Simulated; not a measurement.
# Cr2S2, LDA: a self-consistent calculation at fixed positions

Program: an electronic-structure code (development build), plane waves with its own PAW datasets. The cell is a known structure type with other elements put in, at an estimated volume. It was generated, and needn't be a real material.

## Input

Lengths are in Å, energies in eV and positions fractional. Keys for the starting density, mixing and convergence are left out.

```yaml
crystal:
  lattice:
    - [5.13964149, 2.56982075, 2.56982075]
    - [2.56982075, 5.13964149, 2.56982075]
    - [2.56982075, 2.56982075, 5.13964149]
  atoms:
    - { symbol: Cr, position: [0.0, 0.0, 0.0], spin: 4.0 }
    - { symbol: Cr, position: [0.5, 0.5, 0.5], spin: 4.0 }
    - { symbol: S, position: [0.25, 0.25, 0.25] }
    - { symbol: S, position: [0.75, 0.75, 0.75] }
kpoints:
  mp_grid: { grid: [6, 6, 6], shift: [0.0, 0.0, 0.0] }
magnetization:
  spin_polarized: true
scf:
  occupations: { method: fermi_dirac, width: 0.0155 }
hamiltonian:
  pseudopotentials: { kind: paw }
  xc: lda
basis:
  ecutwfc: 420
```

## Result

- Free energy: -8385.8691 eV per cell, -2096.4673 eV per atom (its zero depends on the PAW datasets)
- Energy extrapolated to zero smearing: -8385.8687 eV per cell
- Valence electrons: 40
- k-points at the start of the run: 32
- Spin: collinear
- Total spin moment of the cell: about 7.7 μB

Electrons near each atom are the smooth valence density's integral over a sphere (radii in Å: Cr 1.40, S 1.32). The spheres may overlap, only waves up to 11 Å⁻¹ are summed, and the values aren't ionic charges. The spin moments are the program's own, from other spheres that don't overlap.

| Atom | Electrons | Spin moment, μB |
|---|---|---|
| Cr 1 | 13.08 | 3.41 |
| Cr 2 | 13.08 | 3.41 |
| S 3 | 5.40 | 0.00 |
| S 4 | 5.40 | 0.00 |

Long-wave Fourier components of the smooth valence density, as the integral over the cell of the density times exp(-iG·r), in electrons:

| h k l | d, Å | Re | Im |
|---|---|---|---|
| 2 2 2 | 2.967 | 13.5 | 0.00 |
| 1 0 1 | 2.967 | 13.5 | 0.00 |
| 1 1 0 | 2.967 | 13.5 | 0.00 |
| 0 1 1 | 2.967 | 13.5 | 0.00 |
| 1 2 1 | 2.570 | 20.6 | 0.00 |
| 1 1 2 | 2.570 | 20.6 | 0.00 |
| 2 1 1 | 2.570 | 20.6 | 0.00 |
| 3 2 3 | 1.817 | 12.9 | 0.00 |
| 2 3 3 | 1.817 | 12.9 | 0.00 |
| 3 3 2 | 1.817 | 12.9 | 0.00 |
| 0 1 -1 | 1.817 | 12.9 | 0.00 |
| 1 -1 0 | 1.817 | 12.9 | 0.00 |
| 1 0 -1 | 1.817 | 12.9 | 0.00 |
| 3 3 4 | 1.550 | 9.53 | 0.00 |

This state isn't known to be the ground state.
